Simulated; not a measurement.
# N2CeLa, ωPBEh: a self-consistent calculation at fixed positions

Program: an electronic-structure code (development build), plane waves with its own PAW datasets. The cell is a known structure type with other elements put in, at an estimated volume. It was generated, and needn't be a real material.

## Input

Lengths are in Å, energies in eV and positions fractional. Keys for the starting density, mixing and convergence are left out.

```yaml
crystal:
  lattice:
    - [1.7960945, 3.11092568, 0.0]
    - [-1.7960945, 3.11092568, 0.0]
    - [-1.7960945, 1.03697192, 5.9370595]
  atoms:
    - { symbol: "N", position: [0.2361, 0.5278, 0.7083] }
    - { symbol: "N", position: [0.7639, 0.4722, 0.2917] }
    - { symbol: Ce, position: [0.5, 0.0, 0.5], spin: 1.0 }
    - { symbol: La, position: [0.0, 0.0, 0.0] }
kpoints:
  mp_grid: { grid: [4, 4, 2], shift: [0, 0, 0] }
magnetization:
  spin_polarized: true
scf:
  occupations: { method: cold, width: 0.0107 }
hamiltonian:
  pseudopotentials: { kind: paw }
  xc: wpbeh
basis:
  ecutwfc: 420
```

## Result

The hybrid ran on the mesh above. Its free energy and density were then corrected to a 6×6×3 mesh, by adding the change that a PBE run showed between the two meshes.

- Free energy: -13597.4590 eV per cell, -3399.3647 eV per atom (its zero depends on the PAW datasets)
- Valence electrons: 33
- k-points at the start of the run: 14
- Spin: collinear
- Total spin moment of the cell: about 0.1 μB

Electrons near each atom are the smooth valence density's integral over a sphere (radii in Å: N 1.02, Ce 1.40, La 1.40). The spheres may overlap, only waves up to 11 Å⁻¹ are summed, and the values aren't ionic charges. The spin moments are the program's own, from other spheres that don't overlap.

| Atom | Electrons | Spin moment, μB |
|---|---|---|
| N 1 | 4.85 | -0.01 |
| N 2 | 4.85 | -0.01 |
| Ce 3 | 9.43 | 0.06 |
| La 4 | 8.27 | 0.03 |

Long-wave Fourier components of the smooth valence density, as its integral over the cell times exp(-iG·r), in electrons:

| h k l | d, Å | Re | Im |
|---|---|---|---|
| 0 0 1 | 5.937 | -3.34 | 0.00 |
| 0 1 1 | 3.064 | 0.14 | 0.00 |
| 1 0 0 | 3.064 | 0.14 | 0.00 |
| 1 1 0 | 3.064 | 0.14 | 0.00 |
| 0 0 2 | 2.969 | 2.27 | 0.00 |
| 0 1 0 | 2.937 | 1.34 | 0.00 |
| 1 0 -1 | 2.937 | 1.34 | 0.00 |
| 1 1 1 | 2.937 | 1.34 | 0.00 |
| 0 1 2 | 2.550 | 11.7 | 0.00 |
| 1 0 1 | 2.550 | 11.7 | 0.00 |
| 1 1 -1 | 2.550 | 11.7 | 0.00 |
| 0 1 -1 | 2.343 | 2.08 | 0.00 |
| 1 0 -2 | 2.343 | 2.08 | 0.00 |
| 1 1 2 | 2.343 | 2.08 | 0.00 |

This state isn't known to be the ground state. A hybrid can settle in a wrong state on a partly filled d or f shell, so these values are doubtful.
